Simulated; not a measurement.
# RbZn3BAs3, PBE: a self-consistent calculation at fixed positions

Program: an electronic-structure code (development build), plane waves with its own PAW datasets. The cell is a crystal's, with a point defect. It was generated, and needn't be a real material.

## Input

Lengths are in Å, energies in eV and positions fractional. Keys for the starting density, mixing and convergence are left out.

```yaml
crystal:
  lattice:
    - [4.211136, -0.014437, -0.008491]
    - [-0.014437, 4.198211, -0.028402]
    - [-0.021077, -0.070505, 9.894486]
  atoms:
    - { symbol: Rb, position: [0.964584, 0.970115, 0.502412] }
    - { symbol: Zn, position: [0.997723, 0.545888, 0.148765] }
    - { symbol: Zn, position: [0.530363, 0.013489, 0.165839] }
    - { symbol: Zn, position: [0.027436, 0.534905, 0.829424] }
    - { symbol: B, position: [0.506036, 0.972446, 0.8517] }
    - { symbol: As, position: [0.506673, 0.52903, 0.288022] }
    - { symbol: As, position: [0.490578, 0.502427, 0.704072] }
    - { symbol: As, position: [0.983253, 0.012926, 0.008914] }
kpoints:
  mp_grid: { grid: [4, 4, 2], shift: [0.5, 0.0, 0.5] }
magnetization:
  spin_polarized: false
scf:
  occupations: { method: fermi_dirac }
  lower_state_search: "off"
hamiltonian:
  pseudopotentials: { kind: paw }
  xc: pbe
basis:
  ecutwfc: 420
```

## Result

- Free energy: -27947.3161 eV per cell, -3493.4145 eV per atom (its zero depends on the PAW datasets)
- Energy extrapolated to zero smearing: -27947.2800 eV per cell
- Valence electrons: 93
- k-points at the start of the run: 16
- Spin: not polarised

Electrons near each atom are the smooth valence density's integral over a sphere (radii in Å: Rb 1.40, Zn 1.40, B 1.15, As 1.40). The spheres may overlap, only waves up to 11 Å⁻¹ are summed, and the values aren't ionic charges.

| Atom | Electrons |
|---|---|
| Rb 1 | 7.47 |
| Zn 2 | 11.37 |
| Zn 3 | 11.40 |
| Zn 4 | 11.26 |
| B 5 | 2.17 |
| As 6 | 14.22 |
| As 7 | 14.05 |
| As 8 | 14.17 |

Long-wave Fourier components of the smooth valence density, as its integral over the cell times exp(-iG·r), in electrons:

| h k l | d, Å | Re | Im |
|---|---|---|---|
| 0 0 1 | 9.894 | 18.5 | -7.73 |
| 0 0 2 | 4.947 | -17.2 | -10.7 |
| 1 0 0 | 4.211 | 1.28 | 2.73 |
| 0 1 0 | 4.198 | -13.6 | 6.90 |
| 0 1 -1 | 3.884 | 6.99 | 7.94 |
| 1 0 -1 | 3.881 | 12.4 | -6.46 |
| 1 0 1 | 3.869 | 20.9 | 7.15 |
| 0 1 1 | 3.845 | 9.50 | -8.24 |
| 0 0 3 | 3.298 | -6.26 | -3.66 |
| 0 1 -2 | 3.223 | 36.2 | 2.46 |
| 1 0 -2 | 3.213 | 27.9 | -2.35 |
| 1 0 2 | 3.200 | 32.6 | 6.69 |
| 0 1 2 | 3.179 | 34.1 | -9.00 |
| 1 -1 0 | 2.983 | 8.03 | 2.41 |

This state isn't known to be the ground state.
